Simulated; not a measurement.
# S4GaSnCd, a composed functional: a self-consistent calculation at fixed positions

Program: an electronic-structure code (development build), plane waves with its own PAW datasets. The cell is a crystal's, with a point defect. It was generated, and needn't be a real material.

## Input

Lengths are in Å, energies in eV and positions fractional. Keys for the starting density, mixing and convergence are left out.

```yaml
crystal:
  lattice:
    - [3.944785, -0.003078, -0.061143]
    - [-1.975058, 3.355032, 0.008226]
    - [-0.198734, -0.083867, 12.79049]
  atoms:
    - { symbol: S, position: [0.995207, 0.995716, 0.337988] }
    - { symbol: S, position: [0.351777, 0.698381, 0.108198] }
    - { symbol: Ga, position: [0.33747, 0.634113, 0.285568] }
    - { symbol: Sn, position: [0.322005, 0.634046, 0.795902] }
    - { symbol: Cd, position: [0.007227, 0.033692, 0.528935] }
    - { symbol: S, position: [0.650398, 0.323962, 0.920322] }
    - { symbol: S, position: [0.32102, 0.653556, 0.602917] }
kpoints:
  mp_grid: { grid: [5, 5, 2], shift: [0.5, 0.5, 0.5] }
magnetization:
  spin_polarized: false
scf:
  occupations: { method: gaussian, width: 0.1808 }
  lower_state_search: "off"
hamiltonian:
  pseudopotentials: { kind: paw }
  xc: { exchange: r2scan, correlation: pbesol }
basis:
  ecutwfc: 500
```

## Result

- Free energy: -21755.0730 eV per cell, -3107.8676 eV per atom (its zero depends on the PAW datasets)
- Energy extrapolated to zero smearing: -21755.0301 eV per cell
- Valence electrons: 71
- k-points at the start of the run: 25
- Spin: not polarised

Electrons near each atom are the smooth valence density's integral over a sphere (radii in Å: S 1.32, Ga 1.40, Sn 1.40, Cd 1.40). The spheres may overlap, only waves up to 11 Å⁻¹ are summed, and the values aren't ionic charges.

| Atom | Electrons |
|---|---|
| S 1 | 5.51 |
| S 2 | 5.07 |
| Ga 3 | 12.16 |
| Sn 4 | 12.09 |
| Cd 5 | 18.95 |
| S 6 | 5.08 |
| S 7 | 5.61 |

Long-wave Fourier components of the smooth valence density, as its integral over the cell times exp(-iG·r), in electrons:

| h k l | d, Å | Re | Im |
|---|---|---|---|
| 0 0 1 | 12.785 | -16.0 | 1.78 |
| 0 0 2 | 6.393 | -0.79 | 3.91 |
| 0 0 3 | 4.262 | -11.4 | 13.7 |
| 1 -1 0 | 3.402 | 6.51 | 22.4 |
| 1 0 0 | 3.397 | 3.72 | -19.7 |
| 0 1 0 | 3.353 | 0.82 | 13.5 |
| 1 0 -1 | 3.310 | -16.3 | 2.10 |
| 1 -1 -1 | 3.304 | -19.0 | -3.53 |
| 1 -1 1 | 3.271 | -15.0 | -5.77 |
| 1 0 1 | 3.256 | -18.4 | 3.26 |
| 0 1 -1 | 3.254 | -18.7 | 1.62 |
| 0 1 1 | 3.233 | -13.0 | 0.40 |
| 0 0 4 | 3.196 | 11.4 | -26.8 |
| 1 0 -2 | 3.042 | 16.6 | 17.6 |

This state isn't known to be the ground state.
